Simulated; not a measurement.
# SbSe4K3, PBE with spin-orbit coupling: a self-consistent calculation at fixed positions

Program: an electronic-structure code (development build), plane waves with its own PAW datasets. The cell is a known structure type with other elements put in, then strained and with its atoms displaced. It was generated, and needn't be a real material.

## Input

Lengths are in Å, energies in eV and positions fractional. Keys for the starting density, mixing and convergence are left out.

```yaml
crystal:
  lattice:
    - [-4.277749, 3.991449, 4.109393]
    - [4.402176, -3.929923, 4.172295]
    - [4.305124, 3.957298, -4.047868]
  atoms:
    - { symbol: Sb, position: [0.011806, 0.99764, 0.003789] }
    - { symbol: Se, position: [0.38078, 0.367895, 0.377993] }
    - { symbol: Se, position: [0.610569, 0.992951, 0.997232] }
    - { symbol: Se, position: [0.009294, 0.996565, 0.619789] }
    - { symbol: Se, position: [0.004931, 0.627651, 0.016879] }
    - { symbol: K, position: [0.998919, 0.504687, 0.502545] }
    - { symbol: K, position: [0.517172, 0.008728, 0.500179] }
    - { symbol: K, position: [0.511727, 0.50574, 0.008101] }
kpoints:
  mp_grid: { grid: [3, 3, 3], shift: [0.0, 0.5, 0.0] }
magnetization:
  noncollinear: true
  spin_orbit: true
scf:
  occupations: { method: fermi_dirac }
hamiltonian:
  pseudopotentials: { kind: paw_fr }
  xc: pbe
basis:
  ecutwfc: 420
```

## Result

- Free energy: -32983.4215 eV per cell, -4122.9277 eV per atom (its zero depends on the PAW datasets)
- Energy extrapolated to zero smearing: -32983.4089 eV per cell
- Valence electrons: 106
- k-points at the start of the run: 14
- Spin: spinor wavefunctions, with every site's spin moment under 0.01 μB

Electrons near each atom are the smooth valence density's integral over a sphere (radii in Å: Sb 1.40, Se 1.40, K 1.40). The spheres may overlap, only waves up to 11 Å⁻¹ are summed, and the values aren't ionic charges.

| Atom | Electrons |
|---|---|
| Sb 1 | 12.87 |
| Se 2 | 14.87 |
| Se 3 | 14.82 |
| Se 4 | 14.85 |
| Se 5 | 14.88 |
| K 6 | 7.79 |
| K 7 | 7.82 |
| K 8 | 7.81 |

Long-wave Fourier components of the smooth valence density, as the integral over the cell of the density times exp(-iG·r), in electrons:

| h k l | d, Å | Re | Im |
|---|---|---|---|
| 0 1 0 | 6.088 | 14.4 | 0.95 |
| 1 0 -1 | 5.913 | 11.9 | -0.38 |
| 0 0 1 | 5.888 | 13.0 | -1.97 |
| 1 -1 0 | 5.851 | 12.8 | -3.91 |
| 1 0 0 | 5.777 | 12.3 | -1.40 |
| 0 1 -1 | 5.691 | 12.5 | 1.12 |
| 1 -1 -1 | 4.352 | -6.46 | -0.05 |
| 1 1 -1 | 4.139 | -8.67 | -3.08 |
| 1 -1 1 | 3.974 | -8.76 | -0.03 |
| 0 1 1 | 3.518 | -0.59 | 30.8 |
| 1 -2 0 | 3.483 | 0.05 | 28.0 |
| 1 1 0 | 3.437 | -1.64 | 27.3 |
| 2 -1 -1 | 3.435 | -0.32 | -28.5 |
| 1 0 -2 | 3.431 | -0.04 | 30.6 |

This state isn't known to be the ground state.
